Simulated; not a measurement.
# Te4V3, PBEsol: a self-consistent calculation at fixed positions

Program: an electronic-structure code (development build), plane waves with its own PAW datasets. The cell is strained, with displaced atoms. It was generated, and needn't be a real material.

## Input

Lengths are in Å, energies in eV and positions fractional. Keys for the starting density, mixing and convergence are left out.

```yaml
crystal:
  lattice:
    - [-0.111767, 3.678557, 0.006609]
    - [7.228127, -2.051364, -0.177812]
    - [3.23618, -0.101933, -6.216624]
  atoms:
    - { symbol: Te, position: [0.107136, 0.203352, 0.561206] }
    - { symbol: Te, position: [0.891491, 0.777839, 0.453819] }
    - { symbol: V, position: [0.997903, 0.997639, 0.006889] }
    - { symbol: Te, position: [0.641785, 0.280218, 0.02736] }
    - { symbol: Te, position: [0.355971, 0.726487, 0.96552] }
    - { symbol: V, position: [0.237843, 0.502492, 0.708343] }
    - { symbol: V, position: [0.759971, 0.496517, 0.298274] }
kpoints:
  mp_grid: { grid: [5, 3, 3], shift: [0.0, 0.0, 0.0] }
magnetization:
  spin_polarized: false
scf:
  occupations: { method: fermi_dirac }
  lower_state_search: "off"
hamiltonian:
  pseudopotentials: { kind: paw }
  xc: pbesol
basis:
  ecutwfc: 420
```

## Result

- Free energy: -36263.3045 eV per cell, -5180.4721 eV per atom (its zero depends on the PAW datasets)
- Energy extrapolated to zero smearing: -36263.1341 eV per cell
- Valence electrons: 103
- k-points at the start of the run: 23
- Spin: not polarised

Electrons near each atom are the smooth valence density's integral over a sphere (radii in Å: Te 1.40, V 1.40). The spheres may overlap, only waves up to 11 Å⁻¹ are summed, and the values aren't ionic charges.

| Atom | Electrons |
|---|---|
| Te 1 | 14.17 |
| Te 2 | 14.22 |
| V 3 | 12.05 |
| Te 4 | 14.20 |
| Te 5 | 14.18 |
| V 6 | 12.10 |
| V 7 | 12.02 |

Long-wave Fourier components of the smooth valence density, as the integral over the cell of the density times exp(-iG·r), in electrons:

| h k l | d, Å | Re | Im |
|---|---|---|---|
| 0 1 0 | 6.275 | -9.76 | 0.57 |
| 0 0 1 | 6.136 | 6.06 | 1.47 |
| 0 1 1 | 6.099 | 10.5 | -0.42 |
| 0 1 -1 | 3.603 | 3.80 | -0.58 |
| 0 2 1 | 3.580 | 7.53 | 1.84 |
| 1 -1 0 | 3.576 | 10.3 | -1.35 |
| 0 1 2 | 3.503 | 4.64 | -1.19 |
| 1 0 0 | 3.477 | 13.7 | 0.10 |
| 1 -1 -1 | 3.295 | 4.97 | 0.82 |
| 1 0 1 | 3.213 | 5.50 | -0.31 |
| 0 2 0 | 3.138 | -10.0 | -0.94 |
| 0 0 2 | 3.068 | 26.7 | -0.75 |
| 0 2 2 | 3.049 | -38.9 | -0.43 |
| 1 -2 -1 | 2.970 | 22.2 | -0.54 |

This state isn't known to be the ground state.
